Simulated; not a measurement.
# Co2C2O6, PBE: a self-consistent calculation at fixed positions

Program: an electronic-structure code (development build), plane waves with its own PAW datasets. The cell is strained, with displaced atoms. It was generated, and needn't be a real material.

## Input

Lengths are in Å, energies in eV and positions fractional. Keys for the starting density, mixing and convergence are left out.

```yaml
crystal:
  lattice:
    - [4.716595, 0.093189, -0.003886]
    - [-2.277593, 4.081161, -0.157236]
    - [-0.057961, -2.948486, 5.195614]
  atoms:
    - { symbol: Co, position: [0.990849, 0.024828, 0.030578] }
    - { symbol: Co, position: [0.488351, 0.98235, 0.503716] }
    - { symbol: C, position: [0.230928, 0.474489, 0.730277] }
    - { symbol: C, position: [0.732166, 0.509884, 0.269132] }
    - { symbol: O, position: [0.966107, 0.226629, 0.754511] }
    - { symbol: O, position: [0.528484, 0.525252, 0.764283] }
    - { symbol: O, position: [0.226986, 0.782994, 0.758806] }
    - { symbol: O, position: [0.019401, 0.780592, 0.251931] }
    - { symbol: O, position: [0.453414, 0.473644, 0.234095] }
    - { symbol: O, position: [0.744756, 0.253785, 0.263332] }
kpoints:
  mp_grid: { grid: [5, 5, 4], shift: [0.5, 0.5, 0.5] }
magnetization:
  spin_polarized: true
scf:
  occupations: { method: gaussian, width: 0.0196 }
hamiltonian:
  pseudopotentials: { kind: paw }
  xc: pbe
basis:
  ecutwfc: 420
```

## Result

- Free energy: -14153.5208 eV per cell, -1415.3521 eV per atom (its zero depends on the PAW datasets)
- Energy extrapolated to zero smearing: -14153.5208 eV per cell
- Valence electrons: 78
- k-points at the start of the run: 50
- Spin: collinear
- Total spin moment of the cell: about 0.0 μB

Electrons near each atom are the smooth valence density's integral over a sphere (radii in Å: Co 1.39, C 1.06, O 0.95). The spheres may overlap, only waves up to 11 Å⁻¹ are summed, and the values aren't ionic charges. The spin moments are the program's own, from other spheres that don't overlap.

| Atom | Electrons | Spin moment, μB |
|---|---|---|
| Co 1 | 16.35 | 2.42 |
| Co 2 | 16.13 | -2.48 |
| C 3 | 5.45 | 0.00 |
| C 4 | 6.08 | 0.00 |
| O 5 | 5.90 | -0.01 |
| O 6 | 5.92 | -0.01 |
| O 7 | 5.81 | -0.01 |
| O 8 | 5.81 | 0.01 |
| O 9 | 6.06 | 0.00 |
| O 10 | 6.07 | 0.01 |

Long-wave Fourier components of the smooth valence density, as the integral over the cell of the density times exp(-iG·r), in electrons:

| h k l | d, Å | Re | Im |
|---|---|---|---|
| 0 0 1 | 5.078 | -0.03 | -2.45 |
| 0 1 -1 | 4.053 | 0.96 | -1.81 |
| 1 0 0 | 3.976 | 0.78 | -0.29 |
| 1 -1 0 | 3.854 | 0.47 | 1.94 |
| 1 0 -1 | 3.713 | 15.2 | 2.75 |
| 1 -1 1 | 3.615 | 15.6 | -1.03 |
| 0 1 0 | 3.510 | 14.7 | -0.95 |
| 0 1 -2 | 2.909 | 33.9 | 4.78 |
| 1 0 1 | 2.757 | 31.6 | -0.63 |
| 1 -1 -1 | 2.715 | 33.5 | 5.16 |
| 0 0 2 | 2.539 | -4.62 | -3.52 |
| 1 0 -2 | 2.505 | -0.31 | 3.19 |
| 1 -1 2 | 2.475 | 0.28 | -0.93 |
| 1 1 -1 | 2.413 | 14.9 | 3.40 |

This state isn't known to be the ground state.
